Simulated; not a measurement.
# ErS, PBE: a self-consistent calculation at fixed positions

Program: an electronic-structure code (development build), plane waves with its own PAW datasets. The cell matches entry 1527342 of the Crystallography Open Database, at 1.031 times its volume per atom.

## Input

Lengths are in Å, energies in eV and positions fractional. Keys for the starting density, mixing and convergence are left out.

```yaml
crystal:
  lattice:
    - [0.0, 2.749062, 2.749062]
    - [2.749062, 0.0, 2.749062]
    - [2.749062, 2.749062, 0.0]
  atoms:
    - { symbol: Er, position: [0.0, 0.0, 0.0] }
    - { symbol: S, position: [0.5, 0.5, 0.5] }
kpoints:
  mp_grid: { grid: [6, 6, 6], shift: [0.0, 0.0, 0.0] }
magnetization:
  spin_polarized: false
scf:
  occupations: { method: fermi_dirac }
  lower_state_search: "off"
hamiltonian:
  pseudopotentials: { kind: paw }
  xc: pbe
basis:
  ecutwfc: 420
```

## Result

- Free energy: -12992.5363 eV per cell, -6496.2682 eV per atom (its zero depends on the PAW datasets)
- Energy extrapolated to zero smearing: -12992.2740 eV per cell
- Valence electrons: 28
- k-points at the start of the run: 16
- Spin: not polarised

Electrons near each atom are the smooth valence density's integral over a sphere (radii in Å: Er 1.40, S 1.32). The spheres may overlap, only waves up to 11 Å⁻¹ are summed, and the values aren't ionic charges.

| Atom | Electrons |
|---|---|
| Er 1 | 20.11 |
| S 2 | 5.51 |

Long-wave Fourier components of the smooth valence density, as its integral over the cell times exp(-iG·r), in electrons:

| h k l | d, Å | Re | Im |
|---|---|---|---|
| 0 0 1 | 3.174 | 12.2 | 0.00 |
| 0 1 0 | 3.174 | 12.2 | 0.00 |
| 1 0 0 | 3.174 | 12.2 | 0.00 |
| 1 1 1 | 3.174 | 12.2 | 0.00 |
| 0 1 1 | 2.749 | 16.0 | 0.00 |
| 1 0 1 | 2.749 | 16.0 | 0.00 |
| 1 1 0 | 2.749 | 16.0 | 0.00 |
| 1 2 1 | 1.944 | 10.6 | 0.00 |
| 2 1 1 | 1.944 | 10.6 | 0.00 |
| 0 1 -1 | 1.944 | 10.6 | 0.00 |
| 1 0 -1 | 1.944 | 10.6 | 0.00 |
| 1 1 2 | 1.944 | 10.6 | 0.00 |
| 1 -1 0 | 1.944 | 10.6 | 0.00 |
| 0 1 2 | 1.658 | 7.83 | 0.00 |

This state isn't known to be the ground state.
